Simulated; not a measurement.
# Ge4Pt4Se4, r2SCAN: a self-consistent calculation at fixed positions

Program: an electronic-structure code (development build), plane waves with its own PAW datasets. The cell matches entry 2106920 of the Crystallography Open Database, at 0.978 times its volume per atom.

## Input

Lengths are in Å, energies in eV and positions fractional. Keys for the starting density, mixing and convergence are left out.

```yaml
crystal:
  lattice:
    - [5.970758, 0.0, 0.0]
    - [0.0, 6.027339, 0.0]
    - [0.0, 0.0, 5.947928]
  atoms:
    - { symbol: Ge, position: [0.3833, 0.1364, 0.6168] }
    - { symbol: Ge, position: [0.6167, 0.8636, 0.1168] }
    - { symbol: Ge, position: [0.1167, 0.1364, 0.1168] }
    - { symbol: Ge, position: [0.8833, 0.8636, 0.6168] }
    - { symbol: Pt, position: [0.0086, 0.742, 0.0] }
    - { symbol: Pt, position: [0.9914, 0.258, 0.5] }
    - { symbol: Pt, position: [0.4914, 0.742, 0.5] }
    - { symbol: Pt, position: [0.5086, 0.258, 0.0] }
    - { symbol: Se, position: [0.6198, 0.3759, 0.382] }
    - { symbol: Se, position: [0.3802, 0.6241, 0.882] }
    - { symbol: Se, position: [0.8802, 0.3759, 0.882] }
    - { symbol: Se, position: [0.1198, 0.6241, 0.382] }
kpoints:
  mp_grid: { grid: [3, 3, 3], shift: [0.5, 0.5, 0.5] }
magnetization:
  spin_polarized: false
scf:
  occupations: { method: fermi_dirac }
  lower_state_search: "off"
hamiltonian:
  pseudopotentials: { kind: paw }
  xc: r2scan
basis:
  ecutwfc: 500
```

## Result

- Free energy: -89277.5889 eV per cell, -7439.7991 eV per atom (its zero depends on the PAW datasets)
- Energy extrapolated to zero smearing: -89277.5881 eV per cell
- Valence electrons: 192
- k-points at the start of the run: 8
- Spin: not polarised

Electrons near each atom are the smooth valence density's integral over a sphere (radii in Å: Ge 1.40, Pt 1.40, Se 1.40). The spheres may overlap, only waves up to 11 Å⁻¹ are summed, and the values aren't ionic charges.

| Atom | Electrons |
|---|---|
| Ge 1 | 13.02 |
| Ge 2 | 13.02 |
| Ge 3 | 13.02 |
| Ge 4 | 13.02 |
| Pt 5 | 17.35 |
| Pt 6 | 17.35 |
| Pt 7 | 17.35 |
| Pt 8 | 17.35 |
| Se 9 | 15.40 |
| Se 10 | 15.40 |
| Se 11 | 15.40 |
| Se 12 | 15.40 |

Long-wave Fourier components of the smooth valence density, as its integral over the cell times exp(-iG·r), in electrons:

| h k l | d, Å | Re | Im |
|---|---|---|---|
| 0 1 0 | 6.027 | -11.0 | 0.00 |
| 1 1 0 | 4.242 | 4.83 | 0.00 |
| 1 -1 0 | 4.242 | -4.83 | 0.00 |
| 1 1 1 | 3.454 | 0.67 | 13.5 |
| 1 1 -1 | 3.454 | -0.67 | 13.5 |
| 1 -1 1 | 3.454 | -0.67 | -13.5 |
| 1 -1 -1 | 3.454 | 0.67 | -13.5 |
| 0 2 0 | 3.014 | -48.5 | 0.00 |
| 2 0 0 | 2.985 | 49.9 | 0.00 |
| 0 0 2 | 2.974 | 50.9 | 4.94 |
| 1 2 0 | 2.690 | -51.6 | 0.00 |
| 1 -2 0 | 2.690 | 51.6 | 0.00 |
| 2 1 0 | 2.675 | -1.19 | 0.00 |
| 2 -1 0 | 2.675 | -1.19 | 0.00 |

This state isn't known to be the ground state.
